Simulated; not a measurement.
# As2Zn2CuS8, a composed functional: a self-consistent calculation at fixed positions

Program: an electronic-structure code (development build), plane waves with its own PAW datasets. The cell is a known structure type with other elements put in, at an estimated volume. It was generated, and needn't be a real material.

## Input

Lengths are in Å, energies in eV and positions fractional. Keys for the starting density, mixing and convergence are left out.

```yaml
crystal:
  lattice:
    - [6.09313211, 0.0, 0.0]
    - [0.45557311, 7.99833576, 0.0]
    - [-2.38680377, -2.05498379, 5.51020398]
  atoms:
    - { symbol: As, position: [0.8647, 0.2761, 0.138] }
    - { symbol: As, position: [0.1353, 0.7239, 0.862] }
    - { symbol: Zn, position: [0.2303, 0.1857, 0.7357] }
    - { symbol: Zn, position: [0.7697, 0.8143, 0.2643] }
    - { symbol: Cu, position: [0.5, 0.5, 0.5] }
    - { symbol: S, position: [0.6336, 0.1554, 0.7986] }
    - { symbol: S, position: [0.3664, 0.8446, 0.2014] }
    - { symbol: S, position: [0.1838, 0.3332, 0.129] }
    - { symbol: S, position: [0.8162, 0.6668, 0.871] }
    - { symbol: S, position: [0.733, 0.5045, 0.2921] }
    - { symbol: S, position: [0.267, 0.4955, 0.7079] }
    - { symbol: S, position: [0.9082, 0.1212, 0.3429] }
    - { symbol: S, position: [0.0918, 0.8788, 0.6571] }
kpoints:
  mp_grid: { grid: [3, 3, 3], shift: [0.0, 0.0, 0.5] }
magnetization:
  spin_polarized: false
scf:
  occupations: { method: fermi_dirac, width: 0.0297 }
  lower_state_search: "off"
hamiltonian:
  pseudopotentials: { kind: paw }
  xc:
    exchange: { pbe: { weight: 1.0, kappa: 1.125, mu: 0.1385 } }
    correlation: { pbe: { weight: 1.0, beta: 0.0856 } }
total_charge: 2
basis:
  ecutwfc: 420
```

## Result

- Free energy: -29858.1882 eV per cell, -2296.7837 eV per atom (its zero depends on the PAW datasets)
- Energy extrapolated to zero smearing: -29858.1699 eV per cell
- Valence electrons: 119
- k-points at the start of the run: 14
- Spin: not polarised

Electrons near each atom are the smooth valence density's integral over a sphere (radii in Å: As 1.40, Zn 1.40, Cu 1.40, S 1.32). The spheres may overlap, only waves up to 11 Å⁻¹ are summed, and the values aren't ionic charges.

| Atom | Electrons |
|---|---|
| As 1 | 15.33 |
| As 2 | 15.33 |
| Zn 3 | 11.15 |
| Zn 4 | 11.15 |
| Cu 5 | 18.41 |
| S 6 | 5.43 |
| S 7 | 5.43 |
| S 8 | 5.41 |
| S 9 | 5.41 |
| S 10 | 5.43 |
| S 11 | 5.43 |
| S 12 | 5.46 |
| S 13 | 5.46 |

Long-wave Fourier components of the smooth valence density, as its integral over the cell times exp(-iG·r), in electrons:

| h k l | d, Å | Re | Im |
|---|---|---|---|
| 0 1 0 | 7.494 | -15.9 | 0.00 |
| 1 0 0 | 5.626 | 6.80 | 0.00 |
| 0 0 1 | 5.510 | -0.72 | 0.00 |
| 0 1 -1 | 5.438 | 14.6 | 0.00 |
| 1 0 -1 | 5.001 | -10.6 | 0.00 |
| 1 1 -1 | 4.723 | 6.01 | 0.00 |
| 1 -1 0 | 4.692 | 14.7 | 0.00 |
| 1 1 0 | 4.329 | 17.1 | 0.00 |
| 0 1 1 | 3.844 | 7.93 | 0.00 |
| 0 2 -1 | 3.771 | -56.5 | 0.00 |
| 1 -1 -1 | 3.760 | -48.1 | 0.00 |
| 0 2 0 | 3.747 | -17.1 | 0.00 |
| 1 2 -1 | 3.424 | 22.2 | 0.00 |
| 1 -1 1 | 3.410 | -11.7 | 0.00 |

This state isn't known to be the ground state.
